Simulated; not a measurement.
# Pb2Ti2O6, r2SCAN: a self-consistent calculation at fixed positions

Program: an electronic-structure code (development build), plane waves with its own PAW datasets. The cell matches entry 2107527 of the Crystallography Open Database, at 1.020 times its volume per atom.

## Input

Lengths are in Å, energies in eV and positions fractional. Keys for the starting density, mixing and convergence are left out.

```yaml
crystal:
  lattice:
    - [3.97363573, 3.97363573, 0.0]
    - [3.97363573, -3.97363573, 0.0]
    - [0.0, 0.0, 4.05306013]
  atoms:
    - { symbol: Pb, position: [0.0, 0.0, 0.0] }
    - { symbol: Pb, position: [0.5, 0.5, 0.0] }
    - { symbol: Ti, position: [0.0, 0.5, 0.523], spin: 1.0 }
    - { symbol: Ti, position: [0.5, 0.0, 0.523], spin: 1.0 }
    - { symbol: O, position: [0.0, 0.5, 0.066] }
    - { symbol: O, position: [0.5, 0.0, 0.066] }
    - { symbol: O, position: [0.25, 0.25, 0.567] }
    - { symbol: O, position: [0.75, 0.75, 0.567] }
    - { symbol: O, position: [0.25, 0.75, 0.567] }
    - { symbol: O, position: [0.75, 0.25, 0.567] }
kpoints:
  mp_grid: { grid: [3, 3, 5], shift: [0.0, 0.0, 0.0] }
magnetization:
  spin_polarized: true
scf:
  occupations: { method: fermi_dirac }
hamiltonian:
  pseudopotentials: { kind: paw }
  xc: r2scan
basis:
  ecutwfc: 500
```

## Result

- Free energy: -32271.5645 eV per cell, -3227.1564 eV per atom (its zero depends on the PAW datasets)
- Energy extrapolated to zero smearing: -32271.5645 eV per cell
- Valence electrons: 88
- k-points at the start of the run: 9
- Spin: collinear, with every site's spin moment under 0.01 μB

Electrons near each atom are the smooth valence density's integral over a sphere (radii in Å: Pb 1.40, Ti 1.40, O 0.95). The spheres may overlap, only waves up to 11 Å⁻¹ are summed, and the values aren't ionic charges.

| Atom | Electrons |
|---|---|
| Pb 1 | 11.76 |
| Pb 2 | 11.76 |
| Ti 3 | 11.72 |
| Ti 4 | 11.72 |
| O 5 | 5.71 |
| O 6 | 5.71 |
| O 7 | 5.71 |
| O 8 | 5.71 |
| O 9 | 5.71 |
| O 10 | 5.71 |

Long-wave Fourier components of the smooth valence density, as its integral over the cell times exp(-iG·r), in electrons:

| h k l | d, Å | Re | Im |
|---|---|---|---|
| 0 0 1 | 4.053 | -7.61 | 6.70 |
| 1 1 0 | 3.974 | -8.68 | 0.00 |
| 1 -1 0 | 3.974 | -8.68 | 0.00 |
| 1 1 1 | 2.837 | 19.6 | 1.56 |
| 1 1 -1 | 2.837 | 19.6 | -1.56 |
| 1 -1 1 | 2.837 | 19.6 | 1.56 |
| 1 -1 -1 | 2.837 | 19.6 | -1.56 |
| 2 0 0 | 2.810 | 18.7 | 0.00 |
| 0 2 0 | 2.810 | 18.7 | 0.00 |
| 2 0 1 | 2.309 | 19.7 | -7.35 |
| 2 0 -1 | 2.309 | 19.7 | 7.35 |
| 0 2 1 | 2.309 | 19.7 | -7.35 |
| 0 2 -1 | 2.309 | 19.7 | 7.35 |
| 0 0 2 | 2.026 | 30.5 | -16.7 |

This state isn't known to be the ground state.
